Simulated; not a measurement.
# BrTlSe4Al2, PBE: a self-consistent calculation at fixed positions

Program: an electronic-structure code (development build), plane waves with its own PAW datasets. The cell is a crystal's, with a point defect. It was generated, and needn't be a real material.

## Input

Lengths are in Å, energies in eV and positions fractional. Keys for the starting density, mixing and convergence are left out.

```yaml
crystal:
  lattice:
    - [-0.073689, -0.03005, 6.472288]
    - [4.143601, -4.166621, 3.208094]
    - [4.187079, 4.13641, -3.302824]
  atoms:
    - { symbol: Br, position: [0.211059, 0.02241, 0.976391] }
    - { symbol: Tl, position: [0.747691, 0.001855, 0.021418] }
    - { symbol: Se, position: [0.627269, 0.495496, 0.792926] }
    - { symbol: Se, position: [0.181504, 0.159923, 0.497661] }
    - { symbol: Se, position: [0.335234, 0.506167, 0.170631] }
    - { symbol: Se, position: [0.831927, 0.832893, 0.478529] }
    - { symbol: Al, position: [0.730908, 0.508892, 0.494252] }
    - { symbol: Al, position: [0.269906, 0.481714, 0.502225] }
kpoints:
  mp_grid: { grid: [4, 3, 3], shift: [0.0, 0.5, 0.5] }
magnetization:
  spin_polarized: false
scf:
  occupations: { method: fermi_dirac }
hamiltonian:
  pseudopotentials: { kind: paw }
  xc: pbe
total_charge: 2
basis:
  ecutwfc: 420
```

## Result

- Free energy: -37191.5242 eV per cell, -4648.9405 eV per atom (its zero depends on the PAW datasets)
- Energy extrapolated to zero smearing: -37191.3770 eV per cell
- Valence electrons: 88
- k-points at the start of the run: 19
- Spin: not polarised

Electrons near each atom are the smooth valence density's integral over a sphere (radii in Å: Br 1.40, Tl 1.40, Se 1.40, Al 1.40). The spheres may overlap, only waves up to 11 Å⁻¹ are summed, and the values aren't ionic charges.

| Atom | Electrons |
|---|---|
| Br 1 | 5.67 |
| Tl 2 | 11.01 |
| Se 3 | 14.94 |
| Se 4 | 14.69 |
| Se 5 | 14.79 |
| Se 6 | 14.67 |
| Al 7 | 1.90 |
| Al 8 | 2.19 |

Long-wave Fourier components of the smooth valence density, as its integral over the cell times exp(-iG·r), in electrons:

| h k l | d, Å | Re | Im |
|---|---|---|---|
| 0 1 0 | 5.891 | -1.33 | -0.53 |
| 0 0 1 | 5.848 | -5.37 | -1.56 |
| 1 0 -1 | 5.167 | -0.54 | 6.63 |
| 1 1 -1 | 5.120 | -1.87 | 3.63 |
| 1 0 0 | 5.074 | -3.46 | 2.61 |
| 1 1 0 | 5.054 | 3.52 | 7.23 |
| 0 1 1 | 4.164 | -5.01 | -3.30 |
| 0 1 -1 | 4.136 | -9.45 | 1.92 |
| 1 -1 -1 | 3.255 | -35.5 | 7.31 |
| 1 0 -2 | 3.252 | 32.5 | -1.02 |
| 2 1 -1 | 3.235 | 33.2 | -2.25 |
| 1 1 -2 | 3.234 | -34.5 | 8.29 |
| 1 -1 0 | 3.225 | 36.9 | 4.66 |
| 1 2 -1 | 3.220 | 31.1 | 2.61 |

This state isn't known to be the ground state.
